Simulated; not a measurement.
# Pb2Ti2O6, r2SCAN: a self-consistent calculation at fixed positions

Program: an electronic-structure code (development build), plane waves with its own PAW datasets. The cell matches entry 2107530 of the Crystallography Open Database, at 0.996 times its volume per atom.

## Input

Lengths are in Å, energies in eV and positions fractional. Keys for the starting density, mixing and convergence are left out.

```yaml
crystal:
  lattice:
    - [3.95852663, 3.95852663, 0.0]
    - [0.0, 3.95852663, 3.95852663]
    - [3.95852663, 0.0, 3.95852663]
  atoms:
    - { symbol: Pb, position: [0.0, 0.0, 0.0] }
    - { symbol: Pb, position: [0.5, 0.5, 0.5] }
    - { symbol: Ti, position: [0.25, 0.25, 0.25] }
    - { symbol: Ti, position: [0.75, 0.75, 0.75] }
    - { symbol: O, position: [0.0, 0.5, 0.0] }
    - { symbol: O, position: [0.5, 0.0, 0.5] }
    - { symbol: O, position: [0.0, 0.0, 0.5] }
    - { symbol: O, position: [0.5, 0.5, 0.0] }
    - { symbol: O, position: [0.0, 0.5, 0.5] }
    - { symbol: O, position: [0.5, 0.0, 0.0] }
kpoints:
  mp_grid: { grid: [4, 4, 4], shift: [0.0, 0.0, 0.0] }
magnetization:
  spin_polarized: false
scf:
  occupations: { method: tetrahedron }
hamiltonian:
  pseudopotentials: { kind: paw }
  xc: r2scan
basis:
  ecutwfc: 500
```

## Result

- Free energy: -32271.4990 eV per cell, -3227.1499 eV per atom (its zero depends on the PAW datasets)
- Valence electrons: 88
- k-points at the start of the run: 8
- Spin: not polarised

Electrons near each atom are the smooth valence density's integral over a sphere (radii in Å: Pb 1.40, Ti 1.40, O 0.95). The spheres may overlap, only waves up to 11 Å⁻¹ are summed, and the values aren't ionic charges.

| Atom | Electrons |
|---|---|
| Pb 1 | 11.76 |
| Pb 2 | 11.76 |
| Ti 3 | 11.76 |
| Ti 4 | 11.76 |
| O 5 | 5.72 |
| O 6 | 5.72 |
| O 7 | 5.72 |
| O 8 | 5.72 |
| O 9 | 5.72 |
| O 10 | 5.72 |

Long-wave Fourier components of the smooth valence density, as its integral over the cell times exp(-iG·r), in electrons:

| h k l | d, Å | Re | Im |
|---|---|---|---|
| 0 1 1 | 3.958 | -8.70 | 0.00 |
| 1 0 1 | 3.958 | -8.70 | 0.00 |
| 1 1 0 | 3.958 | -8.70 | 0.00 |
| 0 1 -1 | 2.799 | 18.6 | 0.00 |
| 1 0 -1 | 2.799 | 18.6 | 0.00 |
| 1 1 2 | 2.799 | 18.6 | 0.00 |
| 1 2 1 | 2.799 | 18.6 | 0.00 |
| 1 -1 0 | 2.799 | 18.6 | 0.00 |
| 2 1 1 | 2.799 | 18.6 | 0.00 |
| 0 0 2 | 2.285 | 21.2 | 0.00 |
| 0 2 0 | 2.285 | 21.2 | 0.00 |
| 2 0 0 | 2.285 | 21.2 | 0.00 |
| 2 2 2 | 2.285 | 21.2 | 0.00 |
| 0 2 2 | 1.979 | 35.9 | 0.00 |

This state isn't known to be the ground state.
